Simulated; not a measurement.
# CaSb2O6, PBEsol: a self-consistent calculation at fixed positions

Program: an electronic-structure code (development build), plane waves with its own PAW datasets. The cell is strained, with displaced atoms. It was generated, and needn't be a real material.

## Input

Lengths are in Å, energies in eV and positions fractional. Keys for the starting density, mixing and convergence are left out.

```yaml
crystal:
  lattice:
    - [5.16844, 0.031211, -0.138834]
    - [-2.55719, 4.479255, 0.048829]
    - [-0.133048, -0.022782, 4.734472]
  atoms:
    - { symbol: Ca, position: [0.990218, 0.006977, 0.000169] }
    - { symbol: Sb, position: [0.341366, 0.65718, 0.491472] }
    - { symbol: Sb, position: [0.684431, 0.356087, 0.487374] }
    - { symbol: O, position: [0.376571, 0.024875, 0.29263] }
    - { symbol: O, position: [0.012307, 0.392217, 0.296457] }
    - { symbol: O, position: [0.642785, 0.657072, 0.277565] }
    - { symbol: O, position: [0.013003, 0.652129, 0.735914] }
    - { symbol: O, position: [0.612881, 0.997931, 0.722452] }
    - { symbol: O, position: [0.359117, 0.378175, 0.714025] }
kpoints:
  mp_grid: { grid: [4, 4, 4], shift: [0.0, 0.0, 0.0] }
magnetization:
  spin_polarized: false
scf:
  occupations: { method: tetrahedron }
  lower_state_search: "off"
hamiltonian:
  pseudopotentials: { kind: paw }
  xc: pbesol
basis:
  ecutwfc: 420
```

## Result

- Free energy: -17975.0840 eV per cell, -1997.2316 eV per atom (its zero depends on the PAW datasets)
- Valence electrons: 76
- k-points at the start of the run: 36
- Spin: not polarised

Electrons near each atom are the smooth valence density's integral over a sphere (radii in Å: Ca 1.40, Sb 1.40, O 0.95). The spheres may overlap, only waves up to 11 Å⁻¹ are summed, and the values aren't ionic charges.

| Atom | Electrons |
|---|---|
| Ca 1 | 8.62 |
| Sb 2 | 14.79 |
| Sb 3 | 14.32 |
| O 4 | 5.82 |
| O 5 | 5.95 |
| O 6 | 5.85 |
| O 7 | 5.73 |
| O 8 | 5.80 |
| O 9 | 5.84 |

Long-wave Fourier components of the smooth valence density, as its integral over the cell times exp(-iG·r), in electrons:

| h k l | d, Å | Re | Im |
|---|---|---|---|
| 0 0 1 | 4.729 | -21.9 | -1.14 |
| 1 0 0 | 4.499 | -7.19 | 0.20 |
| 0 1 0 | 4.495 | -9.10 | 1.25 |
| 1 -1 0 | 4.454 | -6.37 | 1.04 |
| 1 0 -1 | 3.348 | 14.6 | -0.09 |
| 1 -1 -1 | 3.314 | 15.3 | -0.02 |
| 0 1 -1 | 3.272 | 17.9 | -0.89 |
| 0 1 1 | 3.244 | 16.6 | 0.93 |
| 1 0 1 | 3.178 | 16.6 | 0.79 |
| 1 -1 1 | 3.175 | 14.1 | -0.07 |
| 1 1 0 | 2.605 | 6.70 | -0.17 |
| 2 -1 0 | 2.581 | 9.56 | -1.38 |
| 1 -2 0 | 2.578 | 9.52 | -1.37 |
| 0 0 2 | 2.365 | -1.43 | 3.54 |

This state isn't known to be the ground state.
